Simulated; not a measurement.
# Al3Ti3Cu6, PBE: a self-consistent calculation at fixed positions

Program: an electronic-structure code (development build), plane waves with its own PAW datasets. The cell is a slab in vacuum. It was generated, and needn't be a real material.

## Input

Lengths are in Å, energies in eV and positions fractional. Keys for the starting density, mixing and convergence are left out.

```yaml
crystal:
  lattice:
    - [4.088017, 0.0, 0.0]
    - [1.943015, -3.753511, 0.0]
    - [0.0, 0.0, 23.67849]
  atoms:
    - { symbol: Al, position: [0.185963, 0.201796, 0.093533] }
    - { symbol: Al, position: [0.579114, 0.4731, 0.256433] }
    - { symbol: Al, position: [0.919825, 0.793147, 0.394664] }
    - { symbol: Ti, position: [0.479198, 0.50846, 0.018408], spin: 1.0 }
    - { symbol: Ti, position: [0.798484, 0.882006, 0.166496], spin: 1.0 }
    - { symbol: Ti, position: [0.218642, 0.237578, 0.321797], spin: 1.0 }
    - { symbol: Cu, position: [0.546454, 0.52747, 0.141567], spin: 1.0 }
    - { symbol: Cu, position: [0.885546, 0.870438, 0.28606], spin: 1.0 }
    - { symbol: Cu, position: [0.186974, 0.205503, 0.437259], spin: 1.0 }
    - { symbol: Cu, position: [0.825847, 0.804973, 0.067393], spin: 1.0 }
    - { symbol: Cu, position: [0.193304, 0.201264, 0.211709], spin: 1.0 }
    - { symbol: Cu, position: [0.542592, 0.546709, 0.370956], spin: 1.0 }
kpoints:
  mp_grid: { grid: [5, 5, 1], shift: [0.0, 0.5, 0.0] }
magnetization:
  spin_polarized: true
scf:
  occupations: { method: gaussian, width: 0.0461 }
hamiltonian:
  pseudopotentials: { kind: paw }
  xc: pbe
basis:
  ecutwfc: 420
```

## Result

- Free energy: -48860.2632 eV per cell, -4071.6886 eV per atom (its zero depends on the PAW datasets)
- Energy extrapolated to zero smearing: -48860.2590 eV per cell
- Valence electrons: 159
- k-points at the start of the run: 13
- Spin: collinear
- Total spin moment of the cell: about 1.0 μB

Electrons near each atom are the smooth valence density's integral over a sphere (radii in Å: Al 1.40, Ti 1.40, Cu 1.40). The spheres may overlap, only waves up to 11 Å⁻¹ are summed, and the values aren't ionic charges. The spin moments are the program's own, from other spheres that don't overlap.

| Atom | Electrons | Spin moment, μB |
|---|---|---|
| Al 1 | 2.27 | -0.01 |
| Al 2 | 2.38 | 0.00 |
| Al 3 | 2.33 | 0.00 |
| Ti 4 | 10.55 | 0.78 |
| Ti 5 | 11.09 | -0.09 |
| Ti 6 | 11.06 | 0.00 |
| Cu 7 | 18.86 | -0.01 |
| Cu 8 | 18.87 | 0.00 |
| Cu 9 | 18.29 | 0.00 |
| Cu 10 | 18.90 | 0.01 |
| Cu 11 | 18.73 | -0.01 |
| Cu 12 | 18.77 | 0.00 |

Long-wave Fourier components of the smooth valence density, as its integral over the cell times exp(-iG·r), in electrons:

| h k l | d, Å | Re | Im |
|---|---|---|---|
| 0 0 1 | 23.678 | 11.5 | -109 |
| 0 0 2 | 11.839 | -15.3 | -4.09 |
| 0 0 3 | 7.893 | 6.44 | -30.2 |
| 0 0 4 | 5.920 | -14.6 | -0.61 |
| 0 0 5 | 4.736 | 9.24 | -6.17 |
| 0 0 6 | 3.946 | 1.95 | -3.11 |
| 0 1 0 | 3.753 | -7.31 | 0.99 |
| 0 1 1 | 3.707 | -5.52 | 25.1 |
| 0 1 -1 | 3.707 | -4.54 | 25.6 |
| 1 0 0 | 3.630 | -3.25 | 2.59 |
| 1 0 1 | 3.588 | -5.01 | 23.5 |
| 1 0 -1 | 3.588 | -9.22 | 27.4 |
| 0 1 2 | 3.578 | 4.03 | 3.04 |
| 0 1 -2 | 3.578 | -31.2 | 5.52 |

This state isn't known to be the ground state.
